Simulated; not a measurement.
# EuNi2, r2SCAN: a self-consistent calculation at fixed positions

Program: an electronic-structure code (development build), plane waves with its own PAW datasets. The system is an isolated atom, molecule or cluster in a periodic box.

## Input

Lengths are in Å, energies in eV and positions fractional. Keys for the starting density, mixing and convergence are left out.

```yaml
crystal:
  lattice:
    - [14.537148, 0.0, 0.0]
    - [0.0, 14.537148, 0.0]
    - [0.0, 0.0, 14.537148]
  atoms:
    - { symbol: Eu, position: [0.5, 0.5, 0.5], spin: 7 }
    - { symbol: Ni, position: [0.366208107, 0.5, 0.339147354], spin: 2 }
    - { symbol: Ni, position: [0.5, 0.366208107, 0.339147354], spin: 2 }
kpoints:
  mp_grid: { grid: [1, 1, 1], shift: [0.0, 0.0, 0.0] }
magnetization:
  spin_polarized: true
scf:
  occupations: { method: cold, width: 0.0697 }
hamiltonian:
  pseudopotentials: { kind: paw }
  xc: r2scan
basis:
  ecutwfc: 500
```

## Result

- Free energy: -20462.9247 eV per cell, -6820.9749 eV per atom (its zero depends on the PAW datasets)
- Energy extrapolated to zero smearing: -20462.9247 eV per cell
- Valence electrons: 53
- k-points at the start of the run: 1 (the crystal's symmetry wasn't imposed)
- Spin: collinear
- Total spin moment of the cell: about 5.0 μB

Electrons near each atom are the smooth valence density's integral over a sphere (radii in Å: Eu 1.40, Ni 1.38). The spheres may overlap, only waves up to 11 Å⁻¹ are summed, and the values aren't ionic charges. The spin moments are the program's own, from other spheres that don't overlap.

| Atom | Electrons | Spin moment, μB |
|---|---|---|
| Eu 1 | 14.78 | 7.08 |
| Ni 2 | 16.94 | -1.29 |
| Ni 3 | 16.94 | -1.29 |

Long-wave Fourier components of the smooth valence density, as its integral over the cell times exp(-iG·r), in electrons:

| h k l | d, Å | Re | Im |
|---|---|---|---|
| 0 0 1 | 14.537 | -35.2 | -30.3 |
| 0 1 0 | 14.537 | -46.0 | -13.3 |
| 1 0 0 | 14.537 | -46.0 | -13.3 |
| 0 1 1 | 10.279 | 20.2 | 31.8 |
| 0 1 -1 | 10.279 | 42.4 | -17.9 |
| 1 0 1 | 10.279 | 20.2 | 31.8 |
| 1 0 -1 | 10.279 | 42.4 | -17.9 |
| 1 1 0 | 10.279 | 39.2 | 26.2 |
| 1 -1 0 | 10.279 | 39.2 | 0.00 |
| 1 1 1 | 8.393 | -5.77 | -33.4 |
| 1 1 -1 | 8.393 | -49.5 | 5.87 |
| 1 -1 1 | 8.393 | -27.5 | -19.6 |
| 1 -1 -1 | 8.393 | -27.5 | 19.6 |
| 0 0 2 | 7.269 | 0.08 | 30.9 |

This state isn't known to be the ground state.
